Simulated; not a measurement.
# Hg2Yb2, r2SCAN +U: a self-consistent calculation at fixed positions

Program: an electronic-structure code (development build), plane waves with its own PAW datasets. The cell matches entry 1523868 of the Crystallography Open Database, at 1.014 times its volume per atom.

## Input

Lengths are in Å, energies in eV and positions fractional. Keys for the starting density, mixing and convergence are left out.

```yaml
crystal:
  lattice:
    - [3.74787483, 3.74787483, 0.0]
    - [0.0, 3.74787483, 3.74787483]
    - [3.74787483, 0.0, 3.74787483]
  atoms:
    - { symbol: Hg, position: [0.0, 0.0, 0.0] }
    - { symbol: Hg, position: [0.5, 0.5, 0.5] }
    - { symbol: Yb, position: [0.25, 0.25, 0.25] }
    - { symbol: Yb, position: [0.75, 0.75, 0.75] }
kpoints:
  mp_grid: { grid: [4, 4, 4], shift: [0.0, 0.0, 0.0] }
magnetization:
  spin_polarized: false
scf:
  occupations: { method: fermi_dirac, width: 0.0605 }
hamiltonian:
  pseudopotentials: { kind: paw }
  xc: r2scan
  hubbard:
    projectors: all-electron-ortho-atomic
    sites: [{ species: Yb, l: f, u_eff: 4.33 }]
basis:
  ecutwfc: 500
```

## Result

- Free energy: -55269.2093 eV per cell, -13817.3023 eV per atom (its zero depends on the PAW datasets)
- Energy extrapolated to zero smearing: -55269.1827 eV per cell
- Valence electrons: 88
- k-points at the start of the run: 8
- Spin: not polarised

Electrons near each atom are the smooth valence density's integral over a sphere (radii in Å: Hg 1.40, Yb 1.40). The spheres may overlap, only waves up to 11 Å⁻¹ are summed, and the values aren't ionic charges.

| Atom | Electrons |
|---|---|
| Hg 1 | 18.66 |
| Hg 2 | 18.66 |
| Yb 3 | 22.07 |
| Yb 4 | 22.07 |

Eigenvalues of the Hubbard occupation matrices (for one spin):

- Yb 3 4f: 0.99 0.99 0.99 0.99 0.99 0.99 0.99
- Yb 4 4f: 0.99 0.99 0.99 0.99 0.99 0.99 0.99

Long-wave Fourier components of the smooth valence density, as its integral over the cell times exp(-iG·r), in electrons:

| h k l | d, Å | Re | Im |
|---|---|---|---|
| 0 1 1 | 3.748 | -7.58 | 0.00 |
| 1 0 1 | 3.748 | -7.58 | 0.00 |
| 1 1 0 | 3.748 | -7.58 | 0.00 |
| 0 1 -1 | 2.650 | 52.8 | 0.00 |
| 1 0 -1 | 2.650 | 52.8 | 0.00 |
| 1 1 2 | 2.650 | 52.8 | 0.00 |
| 1 2 1 | 2.650 | 52.8 | 0.00 |
| 1 -1 0 | 2.650 | 52.8 | 0.00 |
| 2 1 1 | 2.650 | 52.8 | 0.00 |
| 0 0 2 | 2.164 | -8.86 | 0.00 |
| 0 2 0 | 2.164 | -8.86 | 0.00 |
| 2 0 0 | 2.164 | -8.86 | 0.00 |
| 2 2 2 | 2.164 | -8.86 | 0.00 |
| 0 2 2 | 1.874 | 36.2 | 0.00 |

This state isn't known to be the ground state.
